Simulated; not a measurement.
# CeHgF3, PBE: a self-consistent calculation at fixed positions

Program: an electronic-structure code (development build), plane waves with its own PAW datasets. The cell is a known structure type with other elements put in, then strained and with its atoms displaced. It was generated, and needn't be a real material.

## Input

Lengths are in Å, energies in eV and positions fractional. Keys for the starting density, mixing and convergence are left out.

```yaml
crystal:
  lattice:
    - [4.253394, 0.024763, -0.022829]
    - [0.024763, 4.167754, 0.040075]
    - [-0.022829, 0.040075, 4.144349]
  atoms:
    - { symbol: Ce, position: [0.965092, 0.994873, 0.998195] }
    - { symbol: Hg, position: [0.508084, 0.499546, 0.49941] }
    - { symbol: F, position: [0.974441, 0.510828, 0.448371] }
    - { symbol: F, position: [0.474184, 0.035812, 0.475565] }
    - { symbol: F, position: [0.507889, 0.551922, 0.009799] }
kpoints:
  mp_grid: { grid: [4, 4, 4], shift: [0.0, 0.5, 0.0] }
magnetization:
  spin_polarized: false
scf:
  occupations: { method: fermi_dirac, width: 0.0432 }
hamiltonian:
  pseudopotentials: { kind: paw }
  xc: pbe
basis:
  ecutwfc: 420
```

## Result

- Free energy: -22810.6221 eV per cell, -4562.1244 eV per atom (its zero depends on the PAW datasets)
- Energy extrapolated to zero smearing: -22810.5591 eV per cell
- Valence electrons: 53
- k-points at the start of the run: 32
- Spin: not polarised

Electrons near each atom are the smooth valence density's integral over a sphere (radii in Å: Ce 1.40, Hg 1.40, F 0.96). The spheres may overlap, only waves up to 11 Å⁻¹ are summed, and the values aren't ionic charges.

| Atom | Electrons |
|---|---|
| Ce 1 | 9.31 |
| Hg 2 | 19.25 |
| F 3 | 6.76 |
| F 4 | 6.78 |
| F 5 | 6.77 |

Long-wave Fourier components of the smooth valence density, as its integral over the cell times exp(-iG·r), in electrons:

| h k l | d, Å | Re | Im |
|---|---|---|---|
| 1 0 0 | 4.253 | -14.7 | 2.63 |
| 0 1 0 | 4.167 | -14.4 | 1.22 |
| 0 0 1 | 4.144 | -14.2 | -3.20 |
| 1 1 0 | 2.994 | 11.2 | -1.58 |
| 1 0 -1 | 2.984 | 11.6 | 1.19 |
| 0 1 1 | 2.967 | 11.8 | 4.02 |
| 1 -1 0 | 2.959 | 11.8 | -1.55 |
| 1 0 1 | 2.952 | 11.8 | 0.20 |
| 0 1 -1 | 2.910 | 11.4 | 1.41 |
| 1 1 1 | 2.434 | 6.15 | 1.62 |
| 1 -1 -1 | 2.433 | 6.69 | 3.31 |
| 1 1 -1 | 2.420 | 6.56 | -2.34 |
| 1 -1 1 | 2.384 | 5.47 | 6.94 |
| 2 0 0 | 2.127 | 22.8 | 2.29 |

This state isn't known to be the ground state.
